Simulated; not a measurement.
# S2Te2Gd2, a composed functional: a self-consistent calculation at fixed positions

Program: an electronic-structure code (development build), plane waves with its own PAW datasets. The cell is a known structure type with other elements put in, at an estimated volume. It was generated, and needn't be a real material.

## Input

Lengths are in Å, energies in eV and positions fractional. Keys for the starting density, mixing and convergence are left out.

```yaml
crystal:
  lattice:
    - [4.233497, 0.0, 0.0]
    - [0.0, 4.233497, 0.0]
    - [0.0, 0.0, 7.575458]
  atoms:
    - { symbol: S, position: [0.25, 0.25, 0.645] }
    - { symbol: S, position: [0.75, 0.75, 0.355] }
    - { symbol: Te, position: [0.75, 0.25, 0.0] }
    - { symbol: Te, position: [0.25, 0.75, 0.0] }
    - { symbol: Gd, position: [0.25, 0.25, 0.2295] }
    - { symbol: Gd, position: [0.75, 0.75, 0.7705] }
kpoints:
  mp_grid: { grid: [4, 4, 3], shift: [0.5, 0.5, 0.5] }
magnetization:
  spin_polarized: false
scf:
  occupations: { method: fermi_dirac, width: 0.0637 }
  lower_state_search: standard
hamiltonian:
  pseudopotentials: { kind: paw }
  xc: { exchange: r2scan, correlation: pbe }
basis:
  ecutwfc: 500
```

## Result

- Free energy: -34478.6896 eV per cell, -5746.4483 eV per atom (its zero depends on the PAW datasets)
- Energy extrapolated to zero smearing: -34478.6507 eV per cell
- Valence electrons: 80
- k-points at the start of the run: 24 (the crystal's symmetry wasn't imposed)
- Spin: not polarised

Electrons near each atom are the smooth valence density's integral over a sphere (radii in Å: S 1.32, Te 1.40, Gd 1.40). The spheres may overlap, only waves up to 11 Å⁻¹ are summed, and the values aren't ionic charges.

| Atom | Electrons |
|---|---|
| S 1 | 5.22 |
| S 2 | 5.22 |
| Te 3 | 14.57 |
| Te 4 | 14.57 |
| Gd 5 | 16.06 |
| Gd 6 | 16.06 |

Long-wave Fourier components of the smooth valence density, as its integral over the cell times exp(-iG·r), in electrons:

| h k l | d, Å | Re | Im |
|---|---|---|---|
| 0 0 1 | 7.575 | 26.5 | 0.00 |
| 0 0 2 | 3.788 | -3.54 | 0.00 |
| 0 1 1 | 3.696 | -18.6 | 0.00 |
| 0 1 -1 | 3.696 | 18.6 | 0.00 |
| 1 0 1 | 3.696 | -18.6 | 0.00 |
| 1 0 -1 | 3.696 | 18.6 | 0.00 |
| 1 1 0 | 2.994 | -7.35 | 0.00 |
| 1 -1 0 | 2.994 | 7.35 | 0.00 |
| 0 1 2 | 2.823 | -9.89 | 0.00 |
| 0 1 -2 | 2.823 | 9.89 | 0.00 |
| 1 0 2 | 2.823 | -9.89 | 0.00 |
| 1 0 -2 | 2.823 | 9.89 | 0.00 |
| 1 1 1 | 2.784 | 17.8 | -0.01 |
| 1 1 -1 | 2.784 | 17.8 | 0.01 |

This state isn't known to be the ground state.
